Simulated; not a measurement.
# Th2Pb6, PBE: a self-consistent calculation at fixed positions

Program: an electronic-structure code (development build), plane waves with its own PAW datasets. The cell is a crystal's, with a point defect. It was generated, and needn't be a real material.

## Input

Lengths are in Å, energies in eV and positions fractional. Keys for the starting density, mixing and convergence are left out.

```yaml
crystal:
  lattice:
    - [4.752637, -0.002602, -5.054507]
    - [-0.075493, 4.950232, -0.072891]
    - [4.761225, -0.148384, 5.063095]
  atoms:
    - { symbol: Th, position: [0.004082, 0.036153, 0.982222] }
    - { symbol: Pb, position: [0.509158, 0.991125, 0.518563] }
    - { symbol: Pb, position: [0.25271, 0.547754, 0.76357] }
    - { symbol: Pb, position: [0.753735, 0.49853, 0.232627] }
    - { symbol: Th, position: [0.967408, 0.025792, 0.495572] }
    - { symbol: Pb, position: [0.507503, 0.986045, 0.002728] }
    - { symbol: Pb, position: [0.246357, 0.484074, 0.265993] }
    - { symbol: Pb, position: [0.766606, 0.521373, 0.738447] }
kpoints:
  mp_grid: { grid: [3, 4, 3], shift: [0.5, 0.0, 0.0] }
magnetization:
  spin_polarized: false
scf:
  occupations: { method: gaussian, width: 0.0772 }
  lower_state_search: "off"
hamiltonian:
  pseudopotentials: { kind: paw }
  xc: pbe
basis:
  ecutwfc: 420
```

## Result

- Free energy: -97905.9954 eV per cell, -12238.2494 eV per atom (its zero depends on the PAW datasets)
- Energy extrapolated to zero smearing: -97905.9897 eV per cell
- Valence electrons: 108
- k-points at the start of the run: 19
- Spin: not polarised

Electrons near each atom are the smooth valence density's integral over a sphere (radii in Å: Th 1.40, Pb 1.40). The spheres may overlap, only waves up to 11 Å⁻¹ are summed, and the values aren't ionic charges.

| Atom | Electrons |
|---|---|
| Th 1 | 8.56 |
| Pb 2 | 12.01 |
| Pb 3 | 12.07 |
| Pb 4 | 12.08 |
| Th 5 | 8.57 |
| Pb 6 | 12.01 |
| Pb 7 | 12.05 |
| Pb 8 | 12.12 |

Long-wave Fourier components of the smooth valence density, as its integral over the cell times exp(-iG·r), in electrons:

| h k l | d, Å | Re | Im |
|---|---|---|---|
| 0 0 1 | 6.932 | 0.28 | 2.07 |
| 1 0 0 | 6.925 | -4.00 | 2.91 |
| 1 0 -1 | 5.057 | -0.09 | -1.36 |
| 0 1 0 | 4.947 | -6.19 | 2.04 |
| 1 0 1 | 4.755 | -0.04 | -1.21 |
| 0 1 -1 | 4.110 | 4.89 | -1.76 |
| 1 -1 0 | 4.030 | -9.30 | 5.43 |
| 1 1 0 | 4.020 | -7.73 | -1.91 |
| 0 1 1 | 3.948 | -5.27 | 2.00 |
| 1 1 -1 | 3.589 | -0.02 | -3.82 |
| 1 -1 -1 | 3.486 | -0.35 | 1.86 |
| 1 -1 1 | 3.483 | 0.04 | -4.01 |
| 0 0 2 | 3.466 | -7.42 | -0.87 |
| 2 0 0 | 3.462 | -7.78 | 2.08 |

This state isn't known to be the ground state.
